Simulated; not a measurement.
# GaRh, PBE: a self-consistent calculation at fixed positions

Program: an electronic-structure code (development build), plane waves with its own PAW datasets. The cell is a known structure type with other elements put in, at an estimated volume. It was generated, and needn't be a real material.

## Input

Lengths are in Å, energies in eV and positions fractional. Keys for the starting density, mixing and convergence are left out.

```yaml
crystal:
  lattice:
    - [2.996011, 0.0, 0.0]
    - [0.0, 2.996011, 0.0]
    - [0.0, 0.0, 2.996011]
  atoms:
    - { symbol: Ga, position: [0.0, 0.0, 0.0] }
    - { symbol: Rh, position: [0.5, 0.5, 0.5] }
kpoints:
  mp_grid: { grid: [6, 6, 6], shift: [0.0, 0.0, 0.0] }
magnetization:
  spin_polarized: false
scf:
  occupations: { method: cold, width: 0.0562 }
  lower_state_search: "off"
hamiltonian:
  pseudopotentials: { kind: paw }
  xc: pbe
basis:
  ecutwfc: 420
```

## Result

- Free energy: -10187.2133 eV per cell, -5093.6067 eV per atom (its zero depends on the PAW datasets)
- Energy extrapolated to zero smearing: -10187.2132 eV per cell
- Valence electrons: 30
- k-points at the start of the run: 20
- Spin: not polarised

Electrons near each atom are the smooth valence density's integral over a sphere (radii in Å: Ga 1.40, Rh 1.40). The spheres may overlap, only waves up to 11 Å⁻¹ are summed, and the values aren't ionic charges.

| Atom | Electrons |
|---|---|
| Ga 1 | 12.48 |
| Rh 2 | 16.58 |

Long-wave Fourier components of the smooth valence density, as its integral over the cell times exp(-iG·r), in electrons:

| h k l | d, Å | Re | Im |
|---|---|---|---|
| 0 0 1 | 2.996 | -1.67 | 0.00 |
| 0 1 0 | 2.996 | -1.67 | 0.00 |
| 1 0 0 | 2.996 | -1.67 | 0.00 |
| 0 1 1 | 2.119 | 14.5 | 0.00 |
| 0 1 -1 | 2.119 | 14.5 | 0.00 |
| 1 0 1 | 2.119 | 14.5 | 0.00 |
| 1 0 -1 | 2.119 | 14.5 | 0.00 |
| 1 1 0 | 2.119 | 14.5 | 0.00 |
| 1 -1 0 | 2.119 | 14.5 | 0.00 |
| 1 1 1 | 1.730 | 0.96 | 0.00 |
| 1 1 -1 | 1.730 | 0.96 | 0.00 |
| 1 -1 1 | 1.730 | 0.96 | 0.00 |
| 1 -1 -1 | 1.730 | 0.96 | 0.00 |
| 0 0 2 | 1.498 | 9.13 | 0.00 |

This state isn't known to be the ground state.
